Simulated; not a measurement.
# Se4As4Nd4, a composed functional: a self-consistent calculation at fixed positions

Program: an electronic-structure code (development build), plane waves with its own PAW datasets. The cell is strained, with displaced atoms. It was generated, and needn't be a real material.

## Input

Lengths are in Å, energies in eV and positions fractional. Keys for the starting density, mixing and convergence are left out.

```yaml
crystal:
  lattice:
    - [3.939823, -0.024251, -0.155158]
    - [-0.024254, 4.042811, 0.026595]
    - [-0.678369, 0.116261, 17.333955]
  atoms:
    - { symbol: Se, position: [0.291586, 0.734914, 0.18243] }
    - { symbol: Se, position: [0.276436, 0.743686, 0.686188] }
    - { symbol: Se, position: [0.694442, 0.232041, 0.813659] }
    - { symbol: Se, position: [0.708125, 0.266805, 0.30705] }
    - { symbol: As, position: [0.204373, 0.254314, 0.009052] }
    - { symbol: As, position: [0.300627, 0.213574, 0.505952] }
    - { symbol: As, position: [0.766795, 0.762447, 0.991514] }
    - { symbol: As, position: [0.750108, 0.764389, 0.503759] }
    - { symbol: Nd, position: [0.188601, 0.77744, 0.349687] }
    - { symbol: Nd, position: [0.278925, 0.783809, 0.855322] }
    - { symbol: Nd, position: [0.762111, 0.250307, 0.643809] }
    - { symbol: Nd, position: [0.735985, 0.25612, 0.147604] }
kpoints:
  mp_grid: { grid: [5, 5, 1], shift: [0.0, 0.5, 0.5] }
magnetization:
  spin_polarized: false
scf:
  occupations: { method: fermi_dirac, width: 0.0945 }
  lower_state_search: "off"
hamiltonian:
  pseudopotentials: { kind: paw }
  xc: { exchange: { b88: 0.22, slater: 0.78 }, correlation: pbesol }
basis:
  ecutwfc: 420
```

## Result

- Free energy: -69218.8974 eV per cell, -5768.2415 eV per atom (its zero depends on the PAW datasets)
- Energy extrapolated to zero smearing: -69217.8315 eV per cell
- Valence electrons: 180
- k-points at the start of the run: 13
- Spin: not polarised

Electrons near each atom are the smooth valence density's integral over a sphere (radii in Å: Se 1.40, As 1.40, Nd 1.40). The spheres may overlap, only waves up to 11 Å⁻¹ are summed, and the values aren't ionic charges.

| Atom | Electrons |
|---|---|
| Se 1 | 15.15 |
| Se 2 | 15.11 |
| Se 3 | 15.16 |
| Se 4 | 15.16 |
| As 5 | 13.92 |
| As 6 | 13.94 |
| As 7 | 13.93 |
| As 8 | 13.92 |
| Nd 9 | 11.53 |
| Nd 10 | 11.62 |
| Nd 11 | 11.56 |
| Nd 12 | 11.61 |

Long-wave Fourier components of the smooth valence density, as its integral over the cell times exp(-iG·r), in electrons:

| h k l | d, Å | Re | Im |
|---|---|---|---|
| 0 0 1 | 17.293 | 1.05 | 0.27 |
| 0 0 2 | 8.646 | 0.43 | -3.45 |
| 0 0 3 | 5.764 | -1.22 | 4.77 |
| 0 0 4 | 4.323 | 14.9 | -3.79 |
| 0 1 0 | 4.042 | 5.78 | -0.05 |
| 0 1 1 | 3.947 | -3.73 | 3.77 |
| 1 0 0 | 3.930 | -10.5 | 1.16 |
| 0 1 -1 | 3.925 | -0.89 | -4.00 |
| 1 0 -1 | 3.899 | 3.24 | 2.16 |
| 1 0 1 | 3.769 | 3.39 | -3.48 |
| 1 0 -2 | 3.689 | 14.8 | 0.09 |
| 0 1 2 | 3.680 | 5.32 | 5.66 |
| 0 1 -2 | 3.644 | 3.50 | -3.52 |
| 1 0 2 | 3.477 | 2.54 | 0.70 |

This state isn't known to be the ground state.
